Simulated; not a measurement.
# Sc2S2C, a composed functional: a self-consistent calculation at fixed positions

Program: an electronic-structure code (development build), plane waves with its own PAW datasets. The cell is a known structure type with other elements put in, at an estimated volume. It was generated, and needn't be a real material.

## Input

Lengths are in Å, energies in eV and positions fractional. Keys for the starting density, mixing and convergence are left out.

```yaml
crystal:
  lattice:
    - [3.378678, 0.0, 0.0]
    - [-1.689339, 2.926024, 0.0]
    - [0.0, 0.0, 8.833759]
  atoms:
    - { symbol: Sc, position: [0.3333, 0.6667, 0.141] }
    - { symbol: Sc, position: [0.6667, 0.3333, 0.859] }
    - { symbol: S, position: [0.3333, 0.6667, 0.667] }
    - { symbol: S, position: [0.6667, 0.3333, 0.333] }
    - { symbol: C, position: [0.0, 0.0, 0.0] }
kpoints:
  mp_grid: { grid: [4, 4, 1], shift: [0, 0, 0] }
magnetization:
  spin_polarized: false
scf:
  occupations: { method: cold, width: 0.0364 }
hamiltonian:
  pseudopotentials: { kind: paw }
  xc: { exchange: pbe, correlation: pbe, exx: { coeff: 0.347 } }
basis:
  ecutwfc: 420
```

## Result

The hybrid ran on the mesh above. Its free energy and density were then corrected to a 6×6×2 mesh, by adding the change that a PBE run showed between the two meshes.

- Free energy: -6333.1482 eV per cell, -1266.6296 eV per atom (its zero depends on the PAW datasets)
- Valence electrons: 38
- k-points at the start of the run: 7
- Spin: not polarised

Electrons near each atom are the smooth valence density's integral over a sphere (radii in Å: Sc 1.40, S 1.32, C 1.06). The spheres may overlap, only waves up to 11 Å⁻¹ are summed, and the values aren't ionic charges.

| Atom | Electrons |
|---|---|
| Sc 1 | 9.75 |
| Sc 2 | 9.75 |
| S 3 | 5.17 |
| S 4 | 5.17 |
| C 5 | 3.74 |

Long-wave Fourier components of the smooth valence density, as its integral over the cell times exp(-iG·r), in electrons:

| h k l | d, Å | Re | Im |
|---|---|---|---|
| 0 0 1 | 8.834 | 11.1 | 0.00 |
| 0 0 2 | 4.417 | -4.13 | 0.00 |
| 0 0 3 | 2.945 | -3.59 | 0.00 |
| 0 1 0 | 2.926 | -6.23 | 0.00 |
| 1 0 0 | 2.926 | -6.23 | 0.00 |
| 1 -1 0 | 2.926 | -6.26 | 0.00 |
| 0 1 1 | 2.778 | 4.07 | 0.00 |
| 0 1 -1 | 2.778 | -4.86 | 0.00 |
| 1 0 1 | 2.778 | -4.86 | 0.00 |
| 1 0 -1 | 2.778 | 4.07 | 0.00 |
| 1 -1 1 | 2.778 | 4.07 | 0.00 |
| 1 -1 -1 | 2.778 | -4.84 | 0.00 |
| 0 1 2 | 2.439 | 14.8 | 0.00 |
| 0 1 -2 | 2.439 | -7.40 | 0.00 |

This state isn't known to be the ground state.
